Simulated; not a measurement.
# CH4, BLYP: a self-consistent calculation at fixed positions

Program: an electronic-structure code (development build), plane waves with its own PAW datasets. The system is an isolated atom, molecule or cluster in a periodic box.

## Input

Lengths are in Å, energies in eV and positions fractional. Keys for the starting density, mixing and convergence are left out.

```yaml
crystal:
  lattice:
    - [9.394318, 0.0, 0.0]
    - [0.0, 9.374903, 0.0]
    - [0.0, 0.0, 9.117776]
  atoms:
    - { symbol: C, position: [0.507256504, 0.492033503, 0.500402935] }
    - { symbol: H, position: [0.514747155, 0.408283015, 0.419796848] }
    - { symbol: H, position: [0.59256078, 0.47209293, 0.580203152] }
    - { symbol: H, position: [0.521274692, 0.591716985, 0.450552469] }
    - { symbol: H, position: [0.40743922, 0.48646447, 0.552979628] }
kpoints:
  mp_grid: { grid: [1, 1, 1], shift: [0.0, 0.0, 0.0] }
magnetization:
  spin_polarized: false
scf:
  occupations: { method: fermi_dirac, width: 0.0264 }
  lower_state_search: "off"
hamiltonian:
  pseudopotentials: { kind: paw }
  xc: blyp
basis:
  ecutwfc: 420
```

## Result

- Free energy: -316.6759 eV per cell, -63.3352 eV per atom (its zero depends on the PAW datasets)
- Energy extrapolated to zero smearing: -316.6759 eV per cell
- Valence electrons: 8
- k-points at the start of the run: 1
- Spin: not polarised

Electrons near each atom are the smooth valence density's integral over a sphere (radii in Å: C 1.06, H 0.66). The spheres may overlap, only waves up to 11 Å⁻¹ are summed, and the values aren't ionic charges.

| Atom | Electrons |
|---|---|
| C 1 | 4.68 |
| H 2 | 0.89 |
| H 3 | 0.87 |
| H 4 | 0.93 |
| H 5 | 0.92 |

Long-wave Fourier components of the smooth valence density, as its integral over the cell times exp(-iG·r), in electrons:

| h k l | d, Å | Re | Im |
|---|---|---|---|
| 1 0 0 | 9.394 | -7.29 | 0.39 |
| 0 1 0 | 9.375 | -7.29 | -0.43 |
| 0 0 1 | 9.118 | -7.26 | 0.03 |
| 1 1 0 | 6.636 | 6.67 | 0.05 |
| 1 -1 0 | 6.636 | 6.61 | -0.71 |
| 1 0 1 | 6.543 | 6.63 | -0.25 |
| 1 0 -1 | 6.543 | 6.64 | -0.40 |
| 0 1 1 | 6.536 | 6.64 | 0.23 |
| 0 1 -1 | 6.536 | 6.62 | 0.48 |
| 1 1 1 | 5.365 | -6.06 | 0.01 |
| 1 1 -1 | 5.365 | -6.09 | -0.08 |
| 1 -1 1 | 5.365 | -6.03 | 0.58 |
| 1 -1 -1 | 5.365 | -6.04 | 0.59 |
| 2 0 0 | 4.697 | 5.55 | -0.66 |

This state isn't known to be the ground state.
